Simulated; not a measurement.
# O4Ni2Na2, r2SCAN +U: a self-consistent calculation at fixed positions

Program: an electronic-structure code (development build), plane waves with its own PAW datasets. The cell is strained, with displaced atoms. It was generated, and needn't be a real material.

## Input

Lengths are in Å, energies in eV and positions fractional. Keys for the starting density, mixing and convergence are left out.

```yaml
crystal:
  lattice:
    - [2.776227, 4.419707, 0.00126]
    - [2.775946, -1.473061, 0.015266]
    - [-0.75999, -1.460406, -5.37807]
  atoms:
    - { symbol: O, position: [0.237384, 0.517684, 0.212332] }
    - { symbol: O, position: [0.712272, 0.044949, 0.210043] }
    - { symbol: O, position: [0.243864, 0.026045, 0.798461] }
    - { symbol: O, position: [0.758495, 0.459075, 0.800969] }
    - { symbol: Ni, position: [0.999478, 0.990302, 0.980262] }
    - { symbol: Ni, position: [0.510908, 0.468009, 0.999222] }
    - { symbol: Na, position: [0.487802, 0.006832, 0.532925] }
    - { symbol: Na, position: [0.986591, 0.5347, 0.495251] }
kpoints:
  mp_grid: { grid: [4, 6, 4], shift: [0.5, 0.5, 0.5] }
magnetization:
  spin_polarized: true
scf:
  occupations: { method: fermi_dirac }
hamiltonian:
  pseudopotentials: { kind: paw }
  xc: r2scan
  hubbard:
    projectors: all-electron-ortho-atomic
    sites: [{ species: Ni, l: d, u_eff: 3.12 }]
basis:
  ecutwfc: 500
```

## Result

- Free energy: -16939.5787 eV per cell, -2117.4473 eV per atom (its zero depends on the PAW datasets)
- Energy extrapolated to zero smearing: -16939.5499 eV per cell
- Valence electrons: 78
- k-points at the start of the run: 48
- Spin: collinear
- Total spin moment of the cell: about 2.0 μB

Electrons near each atom are the smooth valence density's integral over a sphere (radii in Å: O 0.95, Ni 1.38, Na 1.40). The spheres may overlap, only waves up to 11 Å⁻¹ are summed, and the values aren't ionic charges. The spin moments are the program's own, from other spheres that don't overlap.

| Atom | Electrons | Spin moment, μB |
|---|---|---|
| O 1 | 5.56 | -0.27 |
| O 2 | 5.62 | -0.21 |
| O 3 | 5.66 | -0.10 |
| O 4 | 5.68 | -0.09 |
| Ni 5 | 17.73 | 1.30 |
| Ni 6 | 17.81 | 1.24 |
| Na 7 | 8.50 | 0.00 |
| Na 8 | 8.47 | 0.00 |

Long-wave Fourier components of the smooth valence density, as its integral over the cell times exp(-iG·r), in electrons:

| h k l | d, Å | Re | Im |
|---|---|---|---|
| 0 0 1 | 5.378 | 22.5 | 3.25 |
| 1 0 0 | 4.978 | -0.32 | 1.04 |
| 1 0 -1 | 4.341 | -0.30 | -0.17 |
| 1 0 1 | 3.214 | -0.24 | 2.19 |
| 0 1 0 | 3.134 | 0.36 | -3.45 |
| 1 1 0 | 2.747 | 13.4 | 3.21 |
| 0 1 1 | 2.731 | 1.13 | -0.35 |
| 1 0 -2 | 2.722 | 0.71 | -5.26 |
| 0 0 2 | 2.689 | 23.0 | 2.05 |
| 0 1 -1 | 2.684 | -0.89 | -6.80 |
| 1 1 -1 | 2.603 | 21.8 | 0.82 |
| 1 -1 0 | 2.566 | 8.95 | -6.97 |
| 2 0 -1 | 2.562 | 10.7 | -6.44 |
| 2 0 0 | 2.489 | 21.3 | -1.90 |

This state isn't known to be the ground state.
